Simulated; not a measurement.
# K2OsBr6, r2SCAN: a self-consistent calculation at fixed positions

Program: an electronic-structure code (development build), plane waves with its own PAW datasets. The cell is strained, with displaced atoms. It was generated, and needn't be a real material.

## Input

Lengths are in Å, energies in eV and positions fractional. Keys for the starting density, mixing and convergence are left out.

```yaml
crystal:
  lattice:
    - [9.2e-05, 5.363624, 5.291652]
    - [5.082221, 0.264235, 5.027508]
    - [5.2219, 5.239159, 0.124557]
  atoms:
    - { symbol: K, position: [0.250645, 0.245079, 0.239659] }
    - { symbol: K, position: [0.7501, 0.753737, 0.755581] }
    - { symbol: Os, position: [0.009467, 0.998611, 0.988827] }
    - { symbol: Br, position: [0.754539, 0.259862, 0.232806] }
    - { symbol: Br, position: [0.234926, 0.748425, 0.251486] }
    - { symbol: Br, position: [0.238714, 0.746055, 0.756055] }
    - { symbol: Br, position: [0.752783, 0.240045, 0.761737] }
    - { symbol: Br, position: [0.242178, 0.237831, 0.765383] }
    - { symbol: Br, position: [0.766091, 0.758004, 0.242721] }
kpoints:
  mp_grid: { grid: [3, 3, 3], shift: [0.0, 0.5, 0.0] }
magnetization:
  spin_polarized: false
scf:
  occupations: { method: fermi_dirac, width: 0.129 }
  lower_state_search: "off"
hamiltonian:
  pseudopotentials: { kind: paw }
  xc: r2scan
basis:
  ecutwfc: 500
```

## Result

- Free energy: -31248.8193 eV per cell, -3472.0910 eV per atom (its zero depends on the PAW datasets)
- Energy extrapolated to zero smearing: -31248.6190 eV per cell
- Valence electrons: 76
- k-points at the start of the run: 14
- Spin: not polarised

Electrons near each atom are the smooth valence density's integral over a sphere (radii in Å: K 1.40, Os 1.40, Br 1.40). The spheres may overlap, only waves up to 11 Å⁻¹ are summed, and the values aren't ionic charges.

| Atom | Electrons |
|---|---|
| K 1 | 7.79 |
| K 2 | 7.79 |
| Os 3 | 14.72 |
| Br 4 | 6.09 |
| Br 5 | 6.12 |
| Br 6 | 6.12 |
| Br 7 | 6.12 |
| Br 8 | 6.17 |
| Br 9 | 6.15 |

Long-wave Fourier components of the smooth valence density, as the integral over the cell of the density times exp(-iG·r), in electrons:

| h k l | d, Å | Re | Im |
|---|---|---|---|
| 1 0 0 | 6.082 | 15.7 | -0.74 |
| 1 1 1 | 6.079 | 13.8 | 0.22 |
| 0 0 1 | 5.886 | 16.2 | 0.89 |
| 0 1 0 | 5.676 | 14.2 | 0.15 |
| 1 0 1 | 5.157 | 9.25 | 0.04 |
| 0 1 1 | 5.149 | 9.20 | 0.41 |
| 1 1 0 | 5.085 | 9.21 | 0.26 |
| 2 1 1 | 3.767 | 14.8 | 0.12 |
| 1 1 2 | 3.697 | 14.4 | 0.34 |
| 1 0 -1 | 3.671 | 14.5 | -0.88 |
| 1 -1 0 | 3.592 | 14.3 | -1.42 |
| 1 2 1 | 3.567 | 14.3 | 1.09 |
| 0 1 -1 | 3.490 | 14.2 | -2.00 |
| 2 1 2 | 3.190 | 10.4 | 0.26 |

This state isn't known to be the ground state.
